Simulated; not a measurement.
# Cl10Li2Cu4, PBEsol: a self-consistent calculation at fixed positions

Program: an electronic-structure code (development build), plane waves with its own PAW datasets. The cell is a known structure type with other elements put in, then strained and with its atoms displaced. It was generated, and needn't be a real material.

## Input

Lengths are in Å, energies in eV and positions fractional. Keys for the starting density, mixing and convergence are left out.

```yaml
crystal:
  lattice:
    - [0.027743, 6.4077, -0.027511]
    - [7.294282, -3.171258, 0.012344]
    - [0.661213, 0.033031, -6.886897]
  atoms:
    - { symbol: Cl, position: [0.33413, 0.462174, 0.700412] }
    - { symbol: Cl, position: [0.858955, 0.575164, 0.809136] }
    - { symbol: Cl, position: [0.691402, 0.557573, 0.335868] }
    - { symbol: Cl, position: [0.142665, 0.444571, 0.202464] }
    - { symbol: Cl, position: [0.551911, 0.813556, 0.916537] }
    - { symbol: Cl, position: [0.717366, 0.181195, 0.581896] }
    - { symbol: Cl, position: [0.466961, 0.17733, 0.066885] }
    - { symbol: Cl, position: [0.297311, 0.801755, 0.428794] }
    - { symbol: Cl, position: [0.028477, 0.986897, 0.769316] }
    - { symbol: Cl, position: [0.932512, 0.002223, 0.267983] }
    - { symbol: Li, position: [0.525045, 0.507784, 0.018958] }
    - { symbol: Li, position: [0.008036, 0.491272, 0.488204] }
    - { symbol: Cu, position: [0.660354, 0.78842, 0.57497] }
    - { symbol: Cu, position: [0.879479, 0.21901, 0.916658] }
    - { symbol: Cu, position: [0.319171, 0.197246, 0.453407] }
    - { symbol: Cu, position: [0.123415, 0.78665, 0.077411] }
kpoints:
  mp_grid: { grid: [3, 3, 3], shift: [0.5, 0.5, 0.5] }
magnetization:
  spin_polarized: false
scf:
  occupations: { method: fermi_dirac }
  lower_state_search: "off"
hamiltonian:
  pseudopotentials: { kind: paw }
  xc: pbesol
basis:
  ecutwfc: 420
```

## Result

- Free energy: -37375.7154 eV per cell, -2335.9822 eV per atom (its zero depends on the PAW datasets)
- Energy extrapolated to zero smearing: -37375.3526 eV per cell
- Valence electrons: 152
- k-points at the start of the run: 14
- Spin: not polarised

Electrons near each atom are the smooth valence density's integral over a sphere (radii in Å: Cl 1.28, Li 1.40, Cu 1.40). The spheres may overlap, only waves up to 11 Å⁻¹ are summed, and the values aren't ionic charges.

| Atom | Electrons |
|---|---|
| Cl 1 | 6.10 |
| Cl 2 | 6.11 |
| Cl 3 | 6.13 |
| Cl 4 | 6.12 |
| Cl 5 | 6.10 |
| Cl 6 | 6.10 |
| Cl 7 | 6.07 |
| Cl 8 | 6.11 |
| Cl 9 | 6.04 |
| Cl 10 | 6.03 |
| Li 11 | 2.87 |
| Li 12 | 2.90 |
| Cu 13 | 17.96 |
| Cu 14 | 17.83 |
| Cu 15 | 17.76 |
| Cu 16 | 17.80 |

Long-wave Fourier components of the smooth valence density, as its integral over the cell times exp(-iG·r), in electrons:

| h k l | d, Å | Re | Im |
|---|---|---|---|
| 0 1 0 | 7.274 | 11.3 | 2.56 |
| 0 0 1 | 6.887 | -2.67 | 4.34 |
| 1 0 0 | 5.881 | 7.56 | 1.50 |
| 1 -1 0 | 5.847 | 8.56 | 2.25 |
| 0 1 1 | 5.259 | 1.25 | 1.08 |
| 0 1 -1 | 4.778 | -3.50 | -0.21 |
| 1 0 1 | 4.579 | 4.50 | -0.97 |
| 1 -1 -1 | 4.526 | -6.98 | -4.14 |
| 1 -1 1 | 4.391 | -49.7 | 1.16 |
| 1 0 -1 | 4.373 | 51.6 | 3.51 |
| 1 1 0 | 3.882 | -1.02 | -2.53 |
| 1 -2 0 | 3.852 | 0.33 | -1.97 |
| 0 2 0 | 3.637 | -40.5 | -3.41 |
| 1 1 1 | 3.506 | 49.9 | 2.11 |

This state isn't known to be the ground state.
